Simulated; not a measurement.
# SeP2O8Zr, PBEsol: a self-consistent calculation at fixed positions

Program: an electronic-structure code (development build), plane waves with its own PAW datasets. The cell is a known structure type with other elements put in, then strained and with its atoms displaced. It was generated, and needn't be a real material.

## Input

Lengths are in Å, energies in eV and positions fractional. Keys for the starting density, mixing and convergence are left out.

```yaml
crystal:
  lattice:
    - [5.080429, 0.000634, -0.000476]
    - [-2.539666, 4.399041, -0.000969]
    - [-0.000713, -0.002089, 7.613473]
  atoms:
    - { symbol: Se, position: [0.992513, 0.000819, 0.999633] }
    - { symbol: P, position: [0.338038, 0.675326, 0.738638] }
    - { symbol: P, position: [0.664136, 0.336485, 0.270293] }
    - { symbol: O, position: [0.326868, 0.658321, 0.922321] }
    - { symbol: O, position: [0.665747, 0.324463, 0.071742] }
    - { symbol: Zr, position: [0.002107, 0.999968, 0.502445] }
    - { symbol: O, position: [0.167378, 0.346214, 0.660314] }
    - { symbol: O, position: [0.64994, 0.81847, 0.669336] }
    - { symbol: O, position: [0.171678, 0.819288, 0.666355] }
    - { symbol: O, position: [0.356291, 0.175304, 0.338283] }
    - { symbol: O, position: [0.836255, 0.648792, 0.336167] }
    - { symbol: O, position: [0.827198, 0.175243, 0.340847] }
kpoints:
  mp_grid: { grid: [4, 4, 3], shift: [0.0, 0.0, 0.0] }
magnetization:
  spin_polarized: false
scf:
  occupations: { method: gaussian, width: 0.0198 }
  lower_state_search: "off"
hamiltonian:
  pseudopotentials: { kind: paw }
  xc: pbesol
basis:
  ecutwfc: 420
```

## Result

- Free energy: -15520.2833 eV per cell, -1293.3569 eV per atom (its zero depends on the PAW datasets)
- Energy extrapolated to zero smearing: -15520.2814 eV per cell
- Valence electrons: 86
- k-points at the start of the run: 26
- Spin: not polarised

Electrons near each atom are the smooth valence density's integral over a sphere (radii in Å: Se 1.40, P 1.39, O 0.95, Zr 1.40). The spheres may overlap, only waves up to 11 Å⁻¹ are summed, and the values aren't ionic charges.

| Atom | Electrons |
|---|---|
| Se 1 | 14.13 |
| P 2 | 11.13 |
| P 3 | 10.85 |
| O 4 | 5.92 |
| O 5 | 5.73 |
| Zr 6 | 10.97 |
| O 7 | 5.93 |
| O 8 | 6.01 |
| O 9 | 6.02 |
| O 10 | 6.05 |
| O 11 | 6.03 |
| O 12 | 5.97 |

Long-wave Fourier components of the smooth valence density, as its integral over the cell times exp(-iG·r), in electrons:

| h k l | d, Å | Re | Im |
|---|---|---|---|
| 0 0 1 | 7.614 | -4.04 | 0.64 |
| 1 0 0 | 4.400 | 16.9 | 0.43 |
| 0 1 0 | 4.399 | 16.0 | -0.16 |
| 1 -1 0 | 4.399 | 15.6 | 0.47 |
| 1 0 -1 | 3.810 | -17.5 | 0.39 |
| 0 1 -1 | 3.810 | 15.6 | 0.26 |
| 1 -1 1 | 3.809 | -17.6 | 1.42 |
| 1 0 1 | 3.809 | 14.5 | 0.67 |
| 1 -1 -1 | 3.809 | 15.5 | 0.56 |
| 0 1 1 | 3.808 | -17.5 | 0.12 |
| 0 0 2 | 3.807 | 6.71 | 0.69 |
| 1 0 -2 | 2.880 | 15.5 | 0.75 |
| 0 1 -2 | 2.879 | 11.4 | -0.99 |
| 1 -1 2 | 2.879 | 15.6 | 0.05 |

This state isn't known to be the ground state.
